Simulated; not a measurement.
# Mn, a composed functional: a self-consistent calculation at fixed positions

Program: an electronic-structure code (development build), plane waves with its own PAW datasets. The cell is a known structure type with other elements put in, at an estimated volume. It was generated, and needn't be a real material.

## Input

Lengths are in Å, energies in eV and positions fractional. Keys for the starting density, mixing and convergence are left out.

```yaml
crystal:
  lattice:
    - [0.0, 1.849949, 1.849949]
    - [1.849949, 0.0, 1.849949]
    - [1.849949, 1.849949, 0.0]
  atoms:
    - { symbol: Mn, position: [0.0, 0.0, 0.0] }
kpoints:
  mp_grid: { grid: [5, 5, 5], shift: [0, 0, 0] }
magnetization:
  spin_polarized: false
scf:
  occupations: { method: fermi_dirac }
hamiltonian:
  pseudopotentials: { kind: paw }
  xc:
    exchange: hjs_pbesol
    correlation: pbesol
    exx: { coeff: 0.257, omega: 0.207 }
basis:
  ecutwfc: 420
```

## Result

The hybrid ran on the mesh above. Its free energy and density were then corrected to a 8×8×8 mesh, by adding the change that a PBEsol run showed between the two meshes.

- Free energy: -3874.3999 eV per cell, -3874.3999 eV per atom (its zero depends on the PAW datasets)
- Valence electrons: 15
- k-points at the start of the run: 10
- Spin: not polarised

Electrons near each atom are the smooth valence density's integral over a sphere (radii in Å: Mn 1.40). The spheres may overlap, only waves up to 11 Å⁻¹ are summed, and the values aren't ionic charges.

| Atom | Electrons |
|---|---|
| Mn 1 | 14.70 |

Long-wave Fourier components of the smooth valence density, as its integral over the cell times exp(-iG·r), in electrons:

| h k l | d, Å | Re | Im |
|---|---|---|---|
| 0 1 0 | 2.136 | 7.90 | 0.00 |
| 1 0 0 | 2.136 | 7.90 | 0.00 |
| 1 1 1 | 2.136 | 7.90 | 0.00 |
| 0 0 1 | 2.136 | 7.90 | 0.00 |
| 0 1 1 | 1.850 | 6.76 | 0.00 |
| 1 0 1 | 1.850 | 6.76 | 0.00 |
| 1 1 0 | 1.850 | 6.76 | 0.00 |
| 0 1 -1 | 1.308 | 4.10 | 0.00 |
| 1 0 -1 | 1.308 | 4.10 | 0.00 |
| 1 1 2 | 1.308 | 4.10 | 0.00 |
| 1 2 1 | 1.308 | 4.10 | 0.00 |
| 1 -1 0 | 1.308 | 4.10 | 0.00 |
| 2 1 1 | 1.308 | 4.10 | 0.00 |
| 0 1 2 | 1.116 | 2.77 | 0.00 |

This state isn't known to be the ground state.
